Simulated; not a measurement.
# Rb2Br6W, a composed functional: a self-consistent calculation at fixed positions

Program: an electronic-structure code (development build), plane waves with its own PAW datasets. The cell is a crystal's, with a point defect. It was generated, and needn't be a real material.

## Input

Lengths are in Å, energies in eV and positions fractional. Keys for the starting density, mixing and convergence are left out.

```yaml
crystal:
  lattice:
    - [-0.017883, 5.280555, 5.190447]
    - [5.354267, -0.094113, 5.266677]
    - [5.26225, 5.264769, -0.002096]
  atoms:
    - { symbol: Rb, position: [0.270578, 0.249751, 0.233638] }
    - { symbol: Rb, position: [0.711506, 0.770027, 0.731471] }
    - { symbol: Br, position: [0.730963, 0.242473, 0.269733] }
    - { symbol: Br, position: [0.241756, 0.738841, 0.248152] }
    - { symbol: Br, position: [0.281413, 0.699983, 0.766895] }
    - { symbol: Br, position: [0.804216, 0.176952, 0.750075] }
    - { symbol: W, position: [0.24656, 0.26287, 0.752461] }
    - { symbol: Br, position: [0.763255, 0.747551, 0.216127] }
    - { symbol: Br, position: [0.987404, 0.014404, 0.964467] }
kpoints:
  mp_grid: { grid: [3, 3, 3], shift: [0.5, 0.0, 0.0] }
magnetization:
  spin_polarized: false
scf:
  occupations: { method: fermi_dirac }
  lower_state_search: "off"
hamiltonian:
  pseudopotentials: { kind: paw }
  xc: { exchange: { slater: 0.22, b88: 0.78 }, correlation: lyp }
basis:
  ecutwfc: 420
```

## Result

- Free energy: -33398.2656 eV per cell, -3710.9184 eV per atom (its zero depends on the PAW datasets)
- Energy extrapolated to zero smearing: -33398.0813 eV per cell
- Valence electrons: 74
- k-points at the start of the run: 14
- Spin: not polarised

Electrons near each atom are the smooth valence density's integral over a sphere (radii in Å: Rb 1.40, Br 1.40, W 1.40). The spheres may overlap, only waves up to 11 Å⁻¹ are summed, and the values aren't ionic charges.

| Atom | Electrons |
|---|---|
| Rb 1 | 7.44 |
| Rb 2 | 7.44 |
| Br 3 | 5.98 |
| Br 4 | 5.97 |
| Br 5 | 6.02 |
| Br 6 | 6.25 |
| W 7 | 11.84 |
| Br 8 | 6.08 |
| Br 9 | 6.33 |

Long-wave Fourier components of the smooth valence density, as its integral over the cell times exp(-iG·r), in electrons:

| h k l | d, Å | Re | Im |
|---|---|---|---|
| 0 1 0 | 6.207 | 5.92 | -5.85 |
| 1 0 0 | 6.088 | 3.87 | -5.95 |
| 0 0 1 | 6.066 | 6.56 | 6.94 |
| 1 1 1 | 6.063 | 5.72 | -4.63 |
| 1 0 1 | 5.318 | 8.43 | -0.12 |
| 0 1 1 | 5.316 | 7.25 | 2.24 |
| 1 1 0 | 5.229 | -3.51 | 3.70 |
| 1 -1 0 | 3.799 | 12.6 | 7.04 |
| 0 1 -1 | 3.756 | 1.04 | -1.36 |
| 1 2 1 | 3.754 | 0.71 | 2.67 |
| 1 1 2 | 3.722 | 10.3 | 4.07 |
| 1 0 -1 | 3.702 | 0.93 | -2.09 |
| 2 1 1 | 3.702 | 0.73 | 2.80 |
| 1 -1 1 | 3.237 | -3.70 | 6.88 |

This state isn't known to be the ground state.
